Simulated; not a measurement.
# TiCd3, r2SCAN: a self-consistent calculation at fixed positions

Program: an electronic-structure code (development build), plane waves with its own PAW datasets. The cell is a known structure type with other elements put in, then strained and with its atoms displaced. It was generated, and needn't be a real material.

## Input

Lengths are in Å, energies in eV and positions fractional. Keys for the starting density, mixing and convergence are left out.

```yaml
crystal:
  lattice:
    - [4.320347, -0.008103, -0.003329]
    - [-0.008103, 4.28942, -0.033779]
    - [-0.003329, -0.033779, 4.327442]
  atoms:
    - { symbol: Ti, position: [0.967213, 0.98835, 0.986448] }
    - { symbol: Cd, position: [0.012309, 0.502866, 0.517503] }
    - { symbol: Cd, position: [0.472914, 0.976284, 0.512463] }
    - { symbol: Cd, position: [0.484562, 0.498886, 0.026164] }
kpoints:
  mp_grid: { grid: [4, 4, 4], shift: [0.0, 0.0, 0.5] }
magnetization:
  spin_polarized: false
scf:
  occupations: { method: fermi_dirac }
  lower_state_search: "off"
hamiltonian:
  pseudopotentials: { kind: paw }
  xc: r2scan
basis:
  ecutwfc: 500
```

## Result

- Free energy: -27308.7887 eV per cell, -6827.1972 eV per atom (its zero depends on the PAW datasets)
- Energy extrapolated to zero smearing: -27308.7222 eV per cell
- Valence electrons: 72
- k-points at the start of the run: 32
- Spin: not polarised

Electrons near each atom are the smooth valence density's integral over a sphere (radii in Å: Ti 1.40, Cd 1.40). The spheres may overlap, only waves up to 11 Å⁻¹ are summed, and the values aren't ionic charges.

| Atom | Electrons |
|---|---|
| Ti 1 | 10.58 |
| Cd 2 | 18.86 |
| Cd 3 | 18.86 |
| Cd 4 | 18.85 |

Long-wave Fourier components of the smooth valence density, as its integral over the cell times exp(-iG·r), in electrons:

| h k l | d, Å | Re | Im |
|---|---|---|---|
| 0 0 1 | 4.327 | -7.20 | 1.19 |
| 1 0 0 | 4.320 | -7.04 | -3.71 |
| 0 1 0 | 4.289 | -7.30 | 3.26 |
| 0 1 -1 | 3.070 | -5.88 | -4.26 |
| 1 0 -1 | 3.060 | -6.37 | 0.25 |
| 1 0 1 | 3.055 | -6.47 | 6.82 |
| 1 -1 0 | 3.050 | -6.46 | 2.70 |
| 1 1 0 | 3.038 | -5.96 | 0.44 |
| 0 1 1 | 3.022 | -6.34 | 0.59 |
| 1 -1 1 | 2.505 | 40.8 | -2.19 |
| 1 1 -1 | 2.501 | 39.7 | 8.96 |
| 1 -1 -1 | 2.481 | 40.3 | 4.94 |
| 1 1 1 | 2.472 | 39.7 | 1.85 |
| 0 0 2 | 2.163 | 34.6 | -6.14 |

This state isn't known to be the ground state.
